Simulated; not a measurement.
# CsZn4As3, a composed functional: a self-consistent calculation at fixed positions

Program: an electronic-structure code (development build), plane waves with its own PAW datasets. The cell is a known structure type with other elements put in, at an estimated volume. It was generated, and needn't be a real material.

## Input

Lengths are in Å, energies in eV and positions fractional. Keys for the starting density, mixing and convergence are left out.

```yaml
crystal:
  lattice:
    - [4.198073, 0.0, 0.0]
    - [0.0, 4.198073, 0.0]
    - [0.0, 0.0, 10.421212]
  atoms:
    - { symbol: Cs, position: [0.0, 0.0, 0.5] }
    - { symbol: Zn, position: [0.0, 0.5, 0.15912] }
    - { symbol: Zn, position: [0.5, 0.0, 0.15912] }
    - { symbol: Zn, position: [0.0, 0.5, 0.84088] }
    - { symbol: Zn, position: [0.5, 0.0, 0.84088] }
    - { symbol: As, position: [0.5, 0.5, 0.29233] }
    - { symbol: As, position: [0.5, 0.5, 0.70767] }
    - { symbol: As, position: [0.0, 0.0, 0.0] }
kpoints:
  mp_grid: { grid: [3, 3, 1], shift: [0, 0, 0] }
magnetization:
  spin_polarized: false
scf:
  occupations: { method: fermi_dirac, width: 0.0304 }
hamiltonian:
  pseudopotentials: { kind: paw }
  xc:
    exchange: pbe
    correlation: pbe
    exx: { coeff: 0.155, omega: 0.269 }
basis:
  ecutwfc: 420
```

## Result

The hybrid ran on the mesh above. Its free energy and density were then corrected to a 4×4×2 mesh, by adding the change that a PBE run showed between the two meshes.

- Free energy: -33522.6842 eV per cell, -4190.3355 eV per atom (its zero depends on the PAW datasets)
- Valence electrons: 102
- k-points at the start of the run: 3
- Spin: not polarised

Electrons near each atom are the smooth valence density's integral over a sphere (radii in Å: Cs 1.40, Zn 1.40, As 1.40). The spheres may overlap, only waves up to 11 Å⁻¹ are summed, and the values aren't ionic charges.

| Atom | Electrons |
|---|---|
| Cs 1 | 6.74 |
| Zn 2 | 11.24 |
| Zn 3 | 11.24 |
| Zn 4 | 11.24 |
| Zn 5 | 11.24 |
| As 6 | 14.21 |
| As 7 | 14.21 |
| As 8 | 14.27 |

Long-wave Fourier components of the smooth valence density, as its integral over the cell times exp(-iG·r), in electrons:

| h k l | d, Å | Re | Im |
|---|---|---|---|
| 0 0 1 | 10.421 | 23.7 | 0.00 |
| 0 0 2 | 5.211 | -20.8 | 0.00 |
| 0 1 0 | 4.198 | -7.30 | 0.00 |
| 1 0 0 | 4.198 | -7.30 | 0.00 |
| 0 1 1 | 3.894 | 13.3 | 0.00 |
| 0 1 -1 | 3.894 | 13.3 | 0.00 |
| 1 0 1 | 3.894 | 13.3 | 0.00 |
| 1 0 -1 | 3.894 | 13.3 | 0.00 |
| 0 0 3 | 3.474 | -12.9 | 0.00 |
| 0 1 2 | 3.269 | 32.5 | 0.00 |
| 0 1 -2 | 3.269 | 32.5 | 0.00 |
| 1 0 2 | 3.269 | 32.5 | 0.00 |
| 1 0 -2 | 3.269 | 32.5 | 0.00 |
| 1 1 0 | 2.969 | -0.42 | 0.00 |

This state isn't known to be the ground state.
